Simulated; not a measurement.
# ClBi2Co4Pr, PBEsol: a self-consistent calculation at fixed positions

Program: an electronic-structure code (development build), plane waves with its own PAW datasets. The system is an isolated atom, molecule or cluster in a periodic box.

## Input

Lengths are in Å, energies in eV and positions fractional. Keys for the starting density, mixing and convergence are left out.

```yaml
crystal:
  lattice:
    - [18.029016, 0.0, 0.0]
    - [0.0, 18.029016, 0.0]
    - [0.0, 0.0, 18.029016]
  atoms:
    - { symbol: Cl, position: [0.5, 0.5, 0.5] }
    - { symbol: Bi, position: [0.608034612, 0.391965388, 0.613162951] }
    - { symbol: Co, position: [0.5, 0.391965388, 0.672226514], spin: 3 }
    - { symbol: Pr, position: [0.5, 0.5, 0.753274286], spin: 2 }
    - { symbol: Co, position: [0.391965388, 0.5, 0.672226514], spin: 3 }
    - { symbol: Co, position: [0.5, 0.608034612, 0.672226514], spin: 3 }
    - { symbol: Co, position: [0.608034612, 0.5, 0.672226514], spin: 3 }
    - { symbol: Bi, position: [0.391965388, 0.391965388, 0.613162951] }
kpoints:
  mp_grid: { grid: [1, 1, 1], shift: [0.0, 0.0, 0.0] }
magnetization:
  spin_polarized: true
scf:
  occupations: { method: gaussian, width: 0.0118 }
hamiltonian:
  pseudopotentials: { kind: paw }
  xc: pbesol
basis:
  ecutwfc: 420
```

## Result

- Free energy: -52743.9763 eV per cell, -6592.9970 eV per atom (its zero depends on the PAW datasets)
- Energy extrapolated to zero smearing: -52743.9763 eV per cell
- Valence electrons: 118
- k-points at the start of the run: 1
- Spin: collinear
- Total spin moment of the cell: about 2.0 μB

Electrons near each atom are the smooth valence density's integral over a sphere (radii in Å: Cl 1.28, Bi 1.40, Co 1.39, Pr 1.40). The spheres may overlap, only waves up to 11 Å⁻¹ are summed, and the values aren't ionic charges. The spin moments are the program's own, from other spheres that don't overlap.

| Atom | Electrons | Spin moment, μB |
|---|---|---|
| Cl 1 | 6.04 | -0.09 |
| Bi 2 | 13.15 | -0.02 |
| Co 3 | 17.29 | 0.32 |
| Pr 4 | 10.93 | -1.77 |
| Co 5 | 16.72 | 1.08 |
| Co 6 | 16.17 | 1.75 |
| Co 7 | 16.72 | 1.08 |
| Bi 8 | 13.15 | -0.02 |

Long-wave Fourier components of the smooth valence density, as its integral over the cell times exp(-iG·r), in electrons:

| h k l | d, Å | Re | Im |
|---|---|---|---|
| 0 0 1 | 18.029 | -60.8 | 91.0 |
| 0 1 0 | 18.029 | -102 | -18.4 |
| 1 0 0 | 18.029 | -102 | 0.00 |
| 0 1 1 | 12.748 | 63.4 | -65.4 |
| 0 1 -1 | 12.748 | 39.8 | 92.7 |
| 1 0 1 | 12.748 | 51.6 | -79.1 |
| 1 0 -1 | 12.748 | 51.6 | 79.1 |
| 1 1 0 | 12.748 | 88.4 | 14.1 |
| 1 -1 0 | 12.748 | 88.4 | -14.1 |
| 1 1 1 | 10.409 | -52.8 | 57.9 |
| 1 1 -1 | 10.409 | -34.8 | -78.7 |
| 1 -1 1 | 10.409 | -34.8 | 78.7 |
| 1 -1 -1 | 10.409 | -52.8 | -57.9 |
| 0 0 2 | 9.014 | -37.4 | -81.0 |

This state isn't known to be the ground state.
